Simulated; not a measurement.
# CaF, r2SCAN: a self-consistent calculation at fixed positions

Program: an electronic-structure code (development build), plane waves with its own PAW datasets. The cell is a crystal's, with a point defect. It was generated, and needn't be a real material.

## Input

Lengths are in Å, energies in eV and positions fractional. Keys for the starting density, mixing and convergence are left out.

```yaml
crystal:
  lattice:
    - [-0.090574, 2.644934, 2.626687]
    - [2.802378, -0.106853, 2.642965]
    - [2.72773, 2.586564, -0.032205]
  atoms:
    - { symbol: Ca, position: [0.025613, 0.008233, 0.988475] }
    - { symbol: F, position: [0.27794, 0.243481, 0.226326] }
kpoints:
  mp_grid: { grid: [6, 6, 6], shift: [0.0, 0.0, 0.5] }
magnetization:
  spin_polarized: false
scf:
  occupations: { method: fermi_dirac }
  lower_state_search: "off"
hamiltonian:
  pseudopotentials: { kind: paw }
  xc: r2scan
basis:
  ecutwfc: 500
```

## Result

- Free energy: -2633.9907 eV per cell, -1316.9954 eV per atom (its zero depends on the PAW datasets)
- Energy extrapolated to zero smearing: -2633.9546 eV per cell
- Valence electrons: 17
- k-points at the start of the run: 108
- Spin: not polarised

Electrons near each atom are the smooth valence density's integral over a sphere (radii in Å: Ca 1.40, F 0.96). The spheres may overlap, only waves up to 11 Å⁻¹ are summed, and the values aren't ionic charges.

| Atom | Electrons |
|---|---|
| Ca 1 | 8.47 |
| F 2 | 6.76 |

Long-wave Fourier components of the smooth valence density, as its integral over the cell times exp(-iG·r), in electrons:

| h k l | d, Å | Re | Im |
|---|---|---|---|
| 0 1 0 | 3.200 | 6.11 | -5.93 |
| 1 0 0 | 3.173 | 4.80 | -6.47 |
| 0 0 1 | 3.089 | 6.54 | -5.07 |
| 1 1 1 | 3.038 | 5.52 | 4.71 |
| 0 1 1 | 2.806 | 0.03 | -0.92 |
| 1 0 1 | 2.665 | -0.16 | -0.31 |
| 1 1 0 | 2.651 | -0.21 | -0.38 |
| 1 -1 0 | 1.994 | 7.51 | -1.26 |
| 1 0 -1 | 1.933 | 7.01 | -2.02 |
| 1 2 1 | 1.921 | 7.16 | -0.42 |
| 0 1 -1 | 1.897 | 7.06 | -0.81 |
| 1 1 2 | 1.877 | 6.92 | 0.39 |
| 2 1 1 | 1.862 | 6.72 | -1.53 |
| 1 -1 -1 | 1.704 | 3.83 | 2.54 |

This state isn't known to be the ground state.
